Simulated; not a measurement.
# Se2CuSc, a composed functional: a self-consistent calculation at fixed positions

Program: an electronic-structure code (development build), plane waves with its own PAW datasets. The cell is a known structure type with other elements put in, at an estimated volume. It was generated, and needn't be a real material.

## Input

Lengths are in Å, energies in eV and positions fractional. Keys for the starting density, mixing and convergence are left out.

```yaml
crystal:
  lattice:
    - [1.92816, 3.339668, 0.0]
    - [-1.92816, 3.339668, 0.0]
    - [0.0, 0.0, 6.298941]
  atoms:
    - { symbol: Se, position: [0.3333, 0.3334, 0.776] }
    - { symbol: Se, position: [0.6667, 0.6666, 0.2542] }
    - { symbol: Cu, position: [0.3333, 0.3334, 0.4126] }
    - { symbol: Sc, position: [0.0, 0.0, 0.0] }
kpoints:
  mp_grid: { grid: [5, 5, 3], shift: [0.0, 0.0, 0.0] }
magnetization:
  spin_polarized: false
scf:
  occupations: { method: gaussian, width: 0.294 }
  lower_state_search: "off"
hamiltonian:
  pseudopotentials: { kind: paw }
  xc: { exchange: { slater: 0.45, rpbe: 0.55 }, correlation: lda }
basis:
  ecutwfc: 420
```

## Result

- Free energy: -19657.5024 eV per cell, -4914.3756 eV per atom (its zero depends on the PAW datasets)
- Energy extrapolated to zero smearing: -19657.5000 eV per cell
- Valence electrons: 62
- k-points at the start of the run: 24
- Spin: not polarised

Electrons near each atom are the smooth valence density's integral over a sphere (radii in Å: Se 1.40, Cu 1.40, Sc 1.40). The spheres may overlap, only waves up to 11 Å⁻¹ are summed, and the values aren't ionic charges.

| Atom | Electrons |
|---|---|
| Se 1 | 15.28 |
| Se 2 | 15.30 |
| Cu 3 | 18.67 |
| Sc 4 | 9.60 |

Long-wave Fourier components of the smooth valence density, as its integral over the cell times exp(-iG·r), in electrons:

| h k l | d, Å | Re | Im |
|---|---|---|---|
| 0 0 1 | 6.299 | -3.79 | -9.36 |
| 0 1 0 | 3.340 | -12.5 | -13.2 |
| 1 0 0 | 3.340 | -12.5 | -13.2 |
| 1 1 0 | 3.340 | -12.5 | 13.2 |
| 0 0 2 | 3.150 | -8.58 | 17.5 |
| 0 1 1 | 2.951 | 23.7 | 12.8 |
| 0 1 -1 | 2.951 | -0.44 | 5.05 |
| 1 0 1 | 2.951 | 23.7 | 12.8 |
| 1 0 -1 | 2.951 | -0.45 | 5.06 |
| 1 1 1 | 2.951 | -0.45 | -5.06 |
| 1 1 -1 | 2.951 | 23.7 | -12.8 |
| 0 1 2 | 2.291 | 22.5 | -12.6 |
| 0 1 -2 | 2.291 | -1.23 | 1.90 |
| 1 0 2 | 2.291 | 22.5 | -12.6 |

This state isn't known to be the ground state.
